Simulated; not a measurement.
# K4Ag2Sb2, a composed functional: a self-consistent calculation at fixed positions

Program: an electronic-structure code (development build), plane waves with its own PAW datasets. The cell is a known structure type with other elements put in, at an estimated volume, with no exact symmetry. It was generated, and needn't be a real material.

## Input

Lengths are in Å, energies in eV and positions fractional. Keys for the starting density, mixing and convergence are left out.

```yaml
crystal:
  lattice:
    - [5.20194432, 3.94469512, -0.06468371]
    - [5.42395954, -4.22428996, 0.00546262]
    - [0.03562332, 0.05313844, -6.09878372]
  atoms:
    - { symbol: K, position: [0.674754, 0.980267, 0.754267] }
    - { symbol: K, position: [0.318605, 0.020207, 0.26188] }
    - { symbol: K, position: [0.974353, 0.675128, 0.23839] }
    - { symbol: K, position: [0.025315, 0.319212, 0.742085] }
    - { symbol: Ag, position: [0.492527, 0.505933, 0.99402] }
    - { symbol: Ag, position: [0.492428, 0.499157, 0.49889] }
    - { symbol: Sb, position: [0.226949, 0.773069, 0.737048] }
    - { symbol: Sb, position: [0.75865, 0.239718, 0.253647] }
kpoints:
  mp_grid: { grid: [3, 3, 3], shift: [0.5, 0.5, 0.0] }
magnetization:
  spin_polarized: false
scf:
  occupations: { method: fermi_dirac }
  lower_state_search: "off"
hamiltonian:
  pseudopotentials: { kind: paw }
  xc:
    exchange: { pbe: { weight: 1.0, kappa: 0.645, mu: 0.103 } }
    correlation: pbe
basis:
  ecutwfc: 420
```

## Result

- Free energy: -33775.5832 eV per cell, -4221.9479 eV per atom (its zero depends on the PAW datasets)
- Energy extrapolated to zero smearing: -33775.5827 eV per cell
- Valence electrons: 104
- k-points at the start of the run: 14
- Spin: not polarised

Electrons near each atom are the smooth valence density's integral over a sphere (radii in Å: K 1.40, Ag 1.40, Sb 1.40). The spheres may overlap, only waves up to 11 Å⁻¹ are summed, and the values aren't ionic charges.

| Atom | Electrons |
|---|---|
| K 1 | 7.84 |
| K 2 | 7.84 |
| K 3 | 7.83 |
| K 4 | 7.83 |
| Ag 5 | 18.04 |
| Ag 6 | 18.11 |
| Sb 7 | 13.19 |
| Sb 8 | 13.19 |

Long-wave Fourier components of the smooth valence density, as the integral over the cell of the density times exp(-iG·r), in electrons:

| h k l | d, Å | Re | Im |
|---|---|---|---|
| 0 1 0 | 6.643 | -23.4 | 0.30 |
| 1 0 0 | 6.308 | -23.4 | -1.63 |
| 0 0 1 | 6.098 | -1.56 | 0.51 |
| 1 1 0 | 5.307 | 42.2 | 0.86 |
| 0 1 -1 | 4.508 | 12.5 | 0.13 |
| 0 1 1 | 4.477 | -13.5 | 1.48 |
| 1 0 1 | 4.431 | 13.5 | 1.73 |
| 1 0 -1 | 4.339 | -13.0 | 1.08 |
| 1 -1 0 | 4.080 | 0.61 | 0.00 |
| 1 1 1 | 4.027 | -1.20 | 0.91 |
| 1 1 -1 | 3.979 | -0.92 | 0.11 |
| 1 -1 1 | 3.419 | -16.3 | 1.39 |
| 1 -1 -1 | 3.363 | 18.1 | -0.06 |
| 0 2 0 | 3.322 | 12.1 | 0.38 |

This state isn't known to be the ground state.
